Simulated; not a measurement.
# Se10Ge2, a composed functional: a self-consistent calculation at fixed positions

Program: an electronic-structure code (development build), plane waves with its own PAW datasets. The cell is a known structure type with other elements put in, at an estimated volume, with no exact symmetry. It was generated, and needn't be a real material.

## Input

Lengths are in Å, energies in eV and positions fractional. Keys for the starting density, mixing and convergence are left out.

```yaml
crystal:
  lattice:
    - [3.72858558, 6.53745647, 0.01936173]
    - [-3.52680287, 6.42095699, -0.25484616]
    - [0.29324561, -0.14539581, 8.05492472]
  atoms:
    - { symbol: Se, position: [0.357264, 0.333893, 0.542658] }
    - { symbol: Se, position: [0.682717, 0.647518, 0.031556] }
    - { symbol: Se, position: [0.331961, 0.328771, 0.961109] }
    - { symbol: Se, position: [0.691935, 0.660229, 0.458317] }
    - { symbol: Ge, position: [0.328368, 0.325423, 0.255724] }
    - { symbol: Ge, position: [0.651784, 0.65911, 0.731574] }
    - { symbol: Se, position: [0.147452, 0.160206, 0.244562] }
    - { symbol: Se, position: [0.851356, 0.308431, 0.734632] }
    - { symbol: Se, position: [0.68514, 0.162423, 0.247688] }
    - { symbol: Se, position: [0.847219, 0.826666, 0.747379] }
    - { symbol: Se, position: [0.165543, 0.681951, 0.25079] }
    - { symbol: Se, position: [0.300795, 0.862951, 0.759546] }
kpoints:
  mp_grid: { grid: [3, 3, 3], shift: [0.5, 0.5, 0.5] }
magnetization:
  spin_polarized: false
scf:
  occupations: { method: fermi_dirac }
  lower_state_search: "off"
hamiltonian:
  pseudopotentials: { kind: paw }
  xc:
    exchange: { pbe: { weight: 1.0, kappa: 0.832, mu: 0.2066 } }
    correlation: { pbe: { weight: 1.0, beta: 0.0538 } }
basis:
  ecutwfc: 420
```

## Result

- Free energy: -63241.5718 eV per cell, -5270.1310 eV per atom (its zero depends on the PAW datasets)
- Energy extrapolated to zero smearing: -63241.2624 eV per cell
- Valence electrons: 188
- k-points at the start of the run: 14
- Spin: not polarised

Electrons near each atom are the smooth valence density's integral over a sphere (radii in Å: Se 1.40, Ge 1.40). The spheres may overlap, only waves up to 11 Å⁻¹ are summed, and the values aren't ionic charges.

| Atom | Electrons |
|---|---|
| Se 1 | 14.73 |
| Se 2 | 14.66 |
| Se 3 | 14.71 |
| Se 4 | 14.84 |
| Ge 5 | 13.66 |
| Ge 6 | 13.71 |
| Se 7 | 14.82 |
| Se 8 | 14.88 |
| Se 9 | 14.77 |
| Se 10 | 14.72 |
| Se 11 | 14.83 |
| Se 12 | 14.83 |

Long-wave Fourier components of the smooth valence density, as its integral over the cell times exp(-iG·r), in electrons:

| h k l | d, Å | Re | Im |
|---|---|---|---|
| 0 0 1 | 8.034 | -1.81 | 0.60 |
| 1 1 0 | 6.473 | -20.4 | -1.50 |
| 1 0 0 | 6.410 | -17.9 | 0.91 |
| 0 1 0 | 6.229 | -22.8 | -3.13 |
| 1 1 -1 | 5.137 | -30.5 | -1.33 |
| 0 1 -1 | 5.133 | 31.5 | -1.19 |
| 1 0 1 | 5.131 | -27.1 | -5.12 |
| 1 1 1 | 4.949 | 29.5 | -1.52 |
| 1 0 -1 | 4.898 | 28.7 | -3.41 |
| 0 1 1 | 4.736 | -27.8 | 0.25 |
| 0 0 2 | 4.017 | -52.6 | -3.26 |
| 2 1 0 | 3.763 | 45.1 | -7.67 |
| 1 2 0 | 3.653 | 44.9 | -2.33 |
| 1 -1 0 | 3.619 | 45.5 | -8.24 |

This state isn't known to be the ground state.
